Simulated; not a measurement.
# GaV4Se8, PBEsol +U: a self-consistent calculation at fixed positions

Program: an electronic-structure code (development build), plane waves with its own PAW datasets. The cell is strained, with displaced atoms. It was generated, and needn't be a real material.

## Input

Lengths are in Å, energies in eV and positions fractional. Keys for the starting density, mixing and convergence are left out.

```yaml
crystal:
  lattice:
    - [0.072857, 5.204553, 5.422564]
    - [5.113374, 0.165317, 5.330104]
    - [5.220484, 5.219203, 0.058207]
  atoms:
    - { symbol: Ga, position: [0.976021, 0.030912, 0.963487] }
    - { symbol: V, position: [0.629844, 0.606959, 0.581917] }
    - { symbol: V, position: [0.185373, 0.569102, 0.609556] }
    - { symbol: V, position: [0.646253, 0.608499, 0.162683] }
    - { symbol: V, position: [0.577481, 0.191717, 0.636801] }
    - { symbol: Se, position: [0.381166, 0.395209, 0.372643] }
    - { symbol: Se, position: [0.897914, 0.369276, 0.373409] }
    - { symbol: Se, position: [0.393504, 0.371239, 0.891678] }
    - { symbol: Se, position: [0.348168, 0.924356, 0.396929] }
    - { symbol: Se, position: [0.826404, 0.814332, 0.905545] }
    - { symbol: Se, position: [0.431201, 0.826102, 0.879675] }
    - { symbol: Se, position: [0.907125, 0.833598, 0.4036] }
    - { symbol: Se, position: [0.882919, 0.424784, 0.851275] }
kpoints:
  mp_grid: { grid: [3, 3, 3], shift: [0.0, 0.5, 0.5] }
magnetization:
  spin_polarized: false
scf:
  occupations: { method: fermi_dirac }
  lower_state_search: "off"
hamiltonian:
  pseudopotentials: { kind: paw }
  xc: pbesol
  hubbard:
    projectors: all-electron-ortho-atomic
    sites: [{ species: V, l: d, u_eff: 5.34 }]
basis:
  ecutwfc: 420
```

## Result

- Free energy: -58660.7017 eV per cell, -4512.3617 eV per atom (its zero depends on the PAW datasets)
- Energy extrapolated to zero smearing: -58660.6428 eV per cell
- Valence electrons: 193
- k-points at the start of the run: 14
- Spin: not polarised

Electrons near each atom are the smooth valence density's integral over a sphere (radii in Å: Ga 1.40, V 1.40, Se 1.40). The spheres may overlap, only waves up to 11 Å⁻¹ are summed, and the values aren't ionic charges.

| Atom | Electrons |
|---|---|
| Ga 1 | 11.85 |
| V 2 | 12.11 |
| V 3 | 12.40 |
| V 4 | 12.51 |
| V 5 | 12.13 |
| Se 6 | 15.37 |
| Se 7 | 15.20 |
| Se 8 | 15.15 |
| Se 9 | 14.93 |
| Se 10 | 15.30 |
| Se 11 | 14.99 |
| Se 12 | 15.00 |
| Se 13 | 15.20 |

Eigenvalues of the Hubbard occupation matrices (for one spin):

- V 2 3d: 0.09 0.15 0.35 0.37 0.87
- V 3 3d: 0.09 0.17 0.35 0.42 0.83
- V 4 3d: 0.09 0.17 0.30 0.43 0.90
- V 5 3d: 0.09 0.17 0.27 0.55 0.80

Long-wave Fourier components of the smooth valence density, as its integral over the cell times exp(-iG·r), in electrons:

| h k l | d, Å | Re | Im |
|---|---|---|---|
| 1 1 1 | 6.119 | -14.0 | -14.2 |
| 0 0 1 | 6.030 | -10.2 | 15.3 |
| 1 0 0 | 6.000 | -11.2 | 16.3 |
| 0 1 0 | 5.862 | -23.9 | 14.8 |
| 1 1 0 | 5.345 | -1.68 | -2.79 |
| 0 1 1 | 5.128 | 12.8 | 1.65 |
| 1 0 1 | 5.125 | 4.15 | 5.61 |
| 2 1 1 | 3.754 | 13.3 | -10.3 |
| 1 0 -1 | 3.714 | 8.36 | 15.9 |
| 1 1 2 | 3.691 | 12.2 | -0.68 |
| 1 2 1 | 3.687 | 19.6 | 12.0 |
| 0 1 -1 | 3.647 | 9.64 | 6.91 |
| 1 -1 0 | 3.563 | 16.7 | -6.20 |
| 2 2 1 | 3.229 | 36.9 | -9.92 |

This state isn't known to be the ground state.
